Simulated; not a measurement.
# O4Zr2, PBE: a self-consistent calculation at fixed positions

Program: an electronic-structure code (development build), plane waves with its own PAW datasets. The cell is strained, with displaced atoms. It was generated, and needn't be a real material.

## Input

Lengths are in Å, energies in eV and positions fractional. Keys for the starting density, mixing and convergence are left out.

```yaml
crystal:
  lattice:
    - [3.5357656, 0.01276408, 0.00213717]
    - [0.01276408, 3.57350794, -0.00400653]
    - [0.00308339, -0.00578042, 5.1085676]
  atoms:
    - { symbol: O, position: [0.00373246, 0.54846725, 0.05412705] }
    - { symbol: O, position: [0.99669143, 0.47786814, 0.5537783] }
    - { symbol: O, position: [0.49087039, 0.97173457, 0.44311813] }
    - { symbol: O, position: [0.46373165, 0.01902436, 0.94273849] }
    - { symbol: Zr, position: [0.01087923, 0.96689038, 0.01801575] }
    - { symbol: Zr, position: [0.47386957, 0.52358907, 0.5214011] }
kpoints:
  mp_grid: { grid: [5, 5, 4], shift: [0.0, 0.5, 0.0] }
magnetization:
  spin_polarized: false
scf:
  occupations: { method: gaussian, width: 0.1122 }
  lower_state_search: "off"
hamiltonian:
  pseudopotentials: { kind: paw }
  xc: pbe
basis:
  ecutwfc: 420
```

## Result

- Free energy: -10633.7708 eV per cell, -1772.2951 eV per atom (its zero depends on the PAW datasets)
- Energy extrapolated to zero smearing: -10633.7708 eV per cell
- Valence electrons: 48
- k-points at the start of the run: 51
- Spin: not polarised

Electrons near each atom are the smooth valence density's integral over a sphere (radii in Å: O 0.95, Zr 1.40). The spheres may overlap, only waves up to 11 Å⁻¹ are summed, and the values aren't ionic charges.

| Atom | Electrons |
|---|---|
| O 1 | 6.32 |
| O 2 | 6.10 |
| O 3 | 6.08 |
| O 4 | 6.09 |
| Zr 5 | 13.17 |
| Zr 6 | 12.44 |

Long-wave Fourier components of the smooth valence density, as its integral over the cell times exp(-iG·r), in electrons:

| h k l | d, Å | Re | Im |
|---|---|---|---|
| 0 0 1 | 5.109 | 0.03 | 0.21 |
| 0 1 0 | 3.573 | 0.17 | 3.60 |
| 1 0 0 | 3.536 | 0.28 | -3.06 |
| 0 1 -1 | 2.931 | 10.4 | 2.41 |
| 0 1 1 | 2.925 | 12.8 | -0.52 |
| 1 0 1 | 2.909 | 11.8 | -1.76 |
| 1 0 -1 | 2.906 | 11.2 | 1.06 |
| 0 0 2 | 2.554 | 22.4 | -2.26 |
| 1 1 0 | 2.522 | -6.19 | 0.02 |
| 1 -1 0 | 2.504 | -6.44 | -1.35 |
| 1 1 -1 | 2.262 | -0.41 | 2.55 |
| 1 1 1 | 2.261 | 0.55 | 2.58 |
| 1 -1 1 | 2.251 | 0.21 | -5.11 |
| 1 -1 -1 | 2.247 | 0.56 | -5.30 |

This state isn't known to be the ground state.
